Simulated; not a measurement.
# Ag2Li4Pb2, PBE: a self-consistent calculation at fixed positions

Program: an electronic-structure code (development build), plane waves with its own PAW datasets. The cell is strained, with displaced atoms. It was generated, and needn't be a real material.

## Input

Lengths are in Å, energies in eV and positions fractional. Keys for the starting density, mixing and convergence are left out.

```yaml
crystal:
  lattice:
    - [-3.202566, 6.508538, 3.158532]
    - [3.268215, -0.008808, 3.241796]
    - [3.331018, 3.3543, -0.071611]
  atoms:
    - { symbol: Ag, position: [0.358, 0.108311, 0.774994] }
    - { symbol: Ag, position: [0.874211, 0.6003, 0.747377] }
    - { symbol: Li, position: [0.129264, 0.382427, 0.275496] }
    - { symbol: Li, position: [0.613979, 0.872419, 0.251486] }
    - { symbol: Pb, position: [0.012209, 0.014854, 0.966536] }
    - { symbol: Pb, position: [0.510259, 0.523314, 0.973697] }
    - { symbol: Li, position: [0.249054, 0.761725, 0.482232] }
    - { symbol: Li, position: [0.763566, 0.263576, 0.472861] }
kpoints:
  mp_grid: { grid: [3, 5, 5], shift: [0.5, 0.5, 0.0] }
magnetization:
  spin_polarized: false
scf:
  occupations: { method: fermi_dirac }
  lower_state_search: "off"
hamiltonian:
  pseudopotentials: { kind: paw }
  xc: pbe
basis:
  ecutwfc: 420
```

## Result

- Free energy: -39814.2767 eV per cell, -4976.7846 eV per atom (its zero depends on the PAW datasets)
- Energy extrapolated to zero smearing: -39814.2430 eV per cell
- Valence electrons: 78
- k-points at the start of the run: 38
- Spin: not polarised

Electrons near each atom are the smooth valence density's integral over a sphere (radii in Å: Ag 1.40, Li 1.40, Pb 1.40). The spheres may overlap, only waves up to 11 Å⁻¹ are summed, and the values aren't ionic charges.

| Atom | Electrons |
|---|---|
| Ag 1 | 18.19 |
| Ag 2 | 18.16 |
| Li 3 | 2.77 |
| Li 4 | 2.72 |
| Pb 5 | 12.23 |
| Pb 6 | 12.18 |
| Li 7 | 2.70 |
| Li 8 | 2.65 |

Long-wave Fourier components of the smooth valence density, as the integral over the cell of the density times exp(-iG·r), in electrons:

| h k l | d, Å | Re | Im |
|---|---|---|---|
| 1 0 0 | 7.442 | 1.40 | -1.55 |
| 1 0 1 | 4.051 | -1.25 | -0.03 |
| 0 1 1 | 3.967 | 2.69 | -0.99 |
| 0 1 0 | 3.952 | -0.52 | 0.01 |
| 0 0 1 | 3.881 | 16.0 | 27.9 |
| 1 -1 0 | 3.784 | 11.9 | -24.0 |
| 1 1 1 | 3.770 | 17.9 | -24.8 |
| 2 0 0 | 3.721 | 10.9 | 22.2 |
| 2 0 1 | 3.304 | -10.4 | 0.05 |
| 1 -1 -1 | 3.282 | -10.3 | -3.01 |
| 1 1 0 | 3.255 | -10.3 | -8.49 |
| 1 0 -1 | 3.044 | -2.62 | -3.08 |
| 2 -1 0 | 2.992 | -2.46 | -2.96 |
| 2 1 1 | 2.971 | 0.44 | 0.21 |

This state isn't known to be the ground state.
